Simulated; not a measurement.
# Co2P4, PBE with spin-orbit coupling: a self-consistent calculation at fixed positions

Program: an electronic-structure code (development build), plane waves with its own PAW datasets. The cell is a known structure type with other elements put in, at an estimated volume. It was generated, and needn't be a real material.

## Input

Lengths are in Å, energies in eV and positions fractional. Keys for the starting density, mixing and convergence are left out.

```yaml
crystal:
  lattice:
    - [3.17068369, 2.79663736, 0.0]
    - [3.17068369, -2.79663736, 0.0]
    - [-2.76738058, 0.0, -4.87965635]
  atoms:
    - { symbol: Co, position: [0.0, 0.0, 0.0], spin: 3, spin_axis: [-0.49332, 0.0, -0.86985] }
    - { symbol: Co, position: [0.5, 0.5, 0.5], spin: -3, spin_axis: [-0.49332, 0.0, -0.86985] }
    - { symbol: P, position: [0.3139, 0.5837, 0.8363] }
    - { symbol: P, position: [0.9163, 0.1861, 0.6637] }
    - { symbol: P, position: [0.6861, 0.4163, 0.1637] }
    - { symbol: P, position: [0.0837, 0.8139, 0.3363] }
kpoints:
  mp_grid: { grid: [5, 5, 4], shift: [0.5, 0.5, 0.5] }
magnetization:
  noncollinear: true
  spin_orbit: true
scf:
  occupations: { method: cold, width: 0.279 }
hamiltonian:
  pseudopotentials: { kind: paw_fr }
  xc: pbe
basis:
  ecutwfc: 420
```

## Result

- Free energy: -13276.8938 eV per cell, -2212.8156 eV per atom (its zero depends on the PAW datasets)
- Energy extrapolated to zero smearing: -13276.9119 eV per cell
- Valence electrons: 54
- k-points at the start of the run: 30
- Spin: spinor wavefunctions
- Total spin moment of the cell: about (0.0, 0.0, 0.0) μB

Electrons near each atom are the smooth valence density's integral over a sphere (radii in Å: Co 1.39, P 1.39). The spheres may overlap, only waves up to 11 Å⁻¹ are summed, and the values aren't ionic charges. The spin moments are the program's own, under a smooth weight round each atom that overlaps its neighbours', so an atom can show some of a neighbour's spin and they needn't add up to the total.

| Atom | Electrons | Spin moment (x, y, z), μB |
|---|---|---|
| Co 1 | 17.21 | -0.19, 0.00, -0.34 |
| Co 2 | 17.21 | 0.19, 0.00, 0.34 |
| P 3 | 5.03 | 0.00, 0.00, 0.00 |
| P 4 | 5.03 | 0.00, 0.00, 0.00 |
| P 5 | 5.03 | 0.00, 0.00, 0.00 |
| P 6 | 5.03 | 0.00, 0.00, 0.00 |

Long-wave Fourier components of the smooth valence density, as the integral over the cell of the density times exp(-iG·r), in electrons:

| h k l | d, Å | Re | Im |
|---|---|---|---|
| 0 1 0 | 3.928 | -2.56 | 0.00 |
| 1 0 0 | 3.928 | 2.56 | 0.00 |
| 0 1 -1 | 3.775 | 22.6 | 0.00 |
| 1 0 -1 | 3.775 | 22.6 | 0.00 |
| 1 -1 0 | 2.797 | 23.4 | 0.00 |
| 1 1 0 | 2.758 | 28.9 | 0.00 |
| 0 1 1 | 2.640 | 22.9 | 0.00 |
| 1 0 1 | 2.640 | 22.9 | 0.00 |
| 1 1 -2 | 2.558 | 23.7 | 0.00 |
| 0 1 -2 | 2.504 | 3.15 | 0.00 |
| 1 0 -2 | 2.504 | -3.15 | 0.00 |
| 0 0 2 | 2.440 | 20.4 | 0.00 |
| 1 -1 1 | 2.426 | -3.20 | 0.00 |
| 1 -1 -1 | 2.426 | 3.20 | 0.00 |

This state isn't known to be the ground state.
